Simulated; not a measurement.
# KRu2, PBEsol with spin-orbit coupling: a self-consistent calculation at fixed positions

Program: an electronic-structure code (development build), plane waves with its own PAW datasets. The cell is a known structure type with other elements put in, at an estimated volume. It was generated, and needn't be a real material.

## Input

Lengths are in Å, energies in eV and positions fractional. Keys for the starting density, mixing and convergence are left out.

```yaml
crystal:
  lattice:
    - [0.0, 3.65563123, 0.0]
    - [3.65563123, 0.0, 0.0]
    - [1.82781511, 1.82781511, -4.56405683]
  atoms:
    - { symbol: K, position: [0.0, 0.0, 0.0] }
    - { symbol: Ru, position: [0.333, 0.333, 0.334], spin: 2, spin_axis: [0.34847, 0.34847, -0.87013] }
    - { symbol: Ru, position: [0.667, 0.667, 0.666], spin: -2, spin_axis: [0.34847, 0.34847, -0.87013] }
kpoints:
  mp_grid: { grid: [5, 5, 4], shift: [0.0, 0.0, 0.5] }
magnetization:
  noncollinear: true
  spin_orbit: true
scf:
  occupations: { method: fermi_dirac }
hamiltonian:
  pseudopotentials: { kind: paw_fr }
  xc: pbesol
basis:
  ecutwfc: 420
```

## Result

- Free energy: -13145.9596 eV per cell, -4381.9865 eV per atom (its zero depends on the PAW datasets)
- Energy extrapolated to zero smearing: -13145.8666 eV per cell
- Valence electrons: 41
- k-points at the start of the run: 50
- Spin: spinor wavefunctions, with every site's spin moment under 0.01 μB

Electrons near each atom are the smooth valence density's integral over a sphere (radii in Å: K 1.40, Ru 1.40). The spheres may overlap, only waves up to 11 Å⁻¹ are summed, and the values aren't ionic charges.

| Atom | Electrons |
|---|---|
| K 1 | 8.13 |
| Ru 2 | 14.71 |
| Ru 3 | 14.71 |

Long-wave Fourier components of the smooth valence density, as its integral over the cell times exp(-iG·r), in electrons:

| h k l | d, Å | Re | Im |
|---|---|---|---|
| 0 0 1 | 4.564 | -6.07 | 0.00 |
| 0 1 0 | 3.394 | -5.02 | 0.00 |
| 1 0 0 | 3.394 | -5.02 | 0.00 |
| 0 1 1 | 3.394 | -5.02 | 0.00 |
| 1 0 1 | 3.394 | -5.02 | 0.00 |
| 1 -1 0 | 2.585 | 20.8 | 0.00 |
| 1 1 1 | 2.585 | 20.8 | 0.00 |
| 0 1 -1 | 2.339 | 18.3 | 0.00 |
| 1 0 -1 | 2.339 | 18.3 | 0.00 |
| 0 1 2 | 2.339 | 18.3 | 0.00 |
| 1 0 2 | 2.339 | 18.3 | 0.00 |
| 0 0 2 | 2.282 | -3.11 | 0.00 |
| 1 1 0 | 2.249 | -3.31 | 0.00 |
| 1 -1 1 | 2.249 | -3.32 | 0.00 |

This state isn't known to be the ground state.
